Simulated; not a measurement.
# BaBr2Mn2, a composed functional: a self-consistent calculation at fixed positions

Program: an electronic-structure code (development build), plane waves with its own PAW datasets. The cell is a known structure type with other elements put in, at an estimated volume. It was generated, and needn't be a real material.

## Input

Lengths are in Å, energies in eV and positions fractional. Keys for the starting density, mixing and convergence are left out.

```yaml
crystal:
  lattice:
    - [0.0, 4.460219, 0.0]
    - [4.460219, 0.0, 0.0]
    - [2.230109, 2.230109, -7.215125]
  atoms:
    - { symbol: Ba, position: [0.0, 0.0, 0.0] }
    - { symbol: Br, position: [0.357, 0.357, 0.286] }
    - { symbol: Br, position: [0.643, 0.643, 0.714] }
    - { symbol: Mn, position: [0.75, 0.25, 0.5] }
    - { symbol: Mn, position: [0.25, 0.75, 0.5] }
kpoints:
  mp_grid: { grid: [4, 4, 3], shift: [0.5, 0.5, 0.0] }
magnetization:
  spin_polarized: false
scf:
  occupations: { method: fermi_dirac, width: 0.1198 }
  lower_state_search: "off"
hamiltonian:
  pseudopotentials: { kind: paw }
  xc: { exchange: { rpbe: 0.61, pbe: 0.39 }, correlation: pbe }
basis:
  ecutwfc: 420
```

## Result

- Free energy: -19329.7062 eV per cell, -3865.9412 eV per atom (its zero depends on the PAW datasets)
- Energy extrapolated to zero smearing: -19329.3850 eV per cell
- Valence electrons: 54
- k-points at the start of the run: 16
- Spin: not polarised

Electrons near each atom are the smooth valence density's integral over a sphere (radii in Å: Ba 1.40, Br 1.40, Mn 1.40). The spheres may overlap, only waves up to 11 Å⁻¹ are summed, and the values aren't ionic charges.

| Atom | Electrons |
|---|---|
| Ba 1 | 7.33 |
| Br 2 | 6.07 |
| Br 3 | 6.07 |
| Mn 4 | 14.04 |
| Mn 5 | 14.04 |

Long-wave Fourier components of the smooth valence density, as its integral over the cell times exp(-iG·r), in electrons:

| h k l | d, Å | Re | Im |
|---|---|---|---|
| 0 0 1 | 7.215 | -22.7 | 0.00 |
| 0 1 0 | 4.261 | -0.04 | 0.00 |
| 0 1 1 | 4.261 | -0.04 | 0.00 |
| 1 0 0 | 4.261 | -0.04 | 0.00 |
| 1 0 1 | 4.261 | -0.04 | 0.00 |
| 0 0 2 | 3.608 | 20.7 | 0.00 |
| 0 1 2 | 3.271 | 9.64 | 0.00 |
| 0 1 -1 | 3.271 | 9.64 | 0.00 |
| 1 0 2 | 3.271 | 9.64 | 0.00 |
| 1 0 -1 | 3.271 | 9.64 | 0.00 |
| 1 -1 0 | 3.154 | -11.5 | 0.00 |
| 1 1 1 | 3.154 | -11.5 | 0.00 |
| 1 -1 1 | 2.890 | 22.4 | 0.00 |
| 1 -1 -1 | 2.890 | 22.4 | 0.00 |

This state isn't known to be the ground state.
